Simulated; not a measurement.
# Li4Se2In6Zr2, r2SCAN: a self-consistent calculation at fixed positions

Program: an electronic-structure code (development build), plane waves with its own PAW datasets. The cell is a stack of two films. It was generated, and needn't be a real material.

## Input

Lengths are in Å, energies in eV and positions fractional. Keys for the starting density, mixing and convergence are left out.

```yaml
crystal:
  lattice:
    - [4.418226, -0.123079, 0.043596]
    - [-0.123079, 4.608924, 0.07908]
    - [0.167892, 0.304545, 16.803888]
  atoms:
    - { symbol: Li, position: [0.427413, 0.003178, 0.04603] }
    - { symbol: Li, position: [0.944827, 0.502431, 0.18916] }
    - { symbol: Li, position: [0.930656, 0.547949, 0.032371] }
    - { symbol: Li, position: [0.380563, 0.011521, 0.189836] }
    - { symbol: Se, position: [0.454236, 0.560904, 0.114405] }
    - { symbol: Se, position: [0.908368, 0.054906, 0.272474] }
    - { symbol: In, position: [0.365294, 0.223747, 0.880732] }
    - { symbol: In, position: [0.859205, 0.693384, 0.891411] }
    - { symbol: In, position: [0.305941, 0.212336, 0.549024] }
    - { symbol: In, position: [0.849166, 0.736976, 0.560944] }
    - { symbol: In, position: [0.829609, 0.259676, 0.394987] }
    - { symbol: In, position: [0.30794, 0.733605, 0.732092] }
    - { symbol: Zr, position: [0.776958, 0.22393, 0.739562] }
    - { symbol: Zr, position: [0.356322, 0.724658, 0.395617] }
kpoints:
  mp_grid: { grid: [4, 4, 1], shift: [0.5, 0.0, 0.5] }
magnetization:
  spin_polarized: false
scf:
  occupations: { method: fermi_dirac }
  lower_state_search: "off"
hamiltonian:
  pseudopotentials: { kind: paw }
  xc: r2scan
basis:
  ecutwfc: 500
```

## Result

- Free energy: -53842.0872 eV per cell, -3845.8634 eV per atom (its zero depends on the PAW datasets)
- Energy extrapolated to zero smearing: -53841.9804 eV per cell
- Valence electrons: 146
- k-points at the start of the run: 8
- Spin: not polarised

Electrons near each atom are the smooth valence density's integral over a sphere (radii in Å: Li 1.40, Se 1.40, In 1.40, Zr 1.40). The spheres may overlap, only waves up to 11 Å⁻¹ are summed, and the values aren't ionic charges.

| Atom | Electrons |
|---|---|
| Li 1 | 2.68 |
| Li 2 | 2.78 |
| Li 3 | 2.75 |
| Li 4 | 2.75 |
| Se 5 | 15.18 |
| Se 6 | 15.23 |
| In 7 | 11.43 |
| In 8 | 11.42 |
| In 9 | 11.34 |
| In 10 | 11.33 |
| In 11 | 11.66 |
| In 12 | 11.43 |
| Zr 13 | 9.75 |
| Zr 14 | 9.75 |

Long-wave Fourier components of the smooth valence density, as its integral over the cell times exp(-iG·r), in electrons:

| h k l | d, Å | Re | Im |
|---|---|---|---|
| 0 0 1 | 16.793 | -8.76 | 1.88 |
| 0 0 2 | 8.397 | -6.55 | 9.33 |
| 0 0 3 | 5.598 | -12.3 | -1.54 |
| 0 1 0 | 4.601 | -1.82 | 0.71 |
| 0 1 1 | 4.479 | -16.2 | 2.32 |
| 1 0 0 | 4.413 | -1.68 | 2.77 |
| 0 1 -1 | 4.398 | -8.58 | 9.29 |
| 1 0 1 | 4.290 | -5.92 | -7.56 |
| 1 0 -1 | 4.246 | -18.4 | 0.73 |
| 0 0 4 | 4.198 | -12.5 | -7.77 |
| 0 1 2 | 4.098 | -2.55 | 14.9 |
| 0 1 -2 | 3.975 | -24.1 | -6.64 |
| 1 0 2 | 3.941 | -17.3 | 7.30 |
| 1 0 -2 | 3.872 | 1.14 | -18.7 |

This state isn't known to be the ground state.
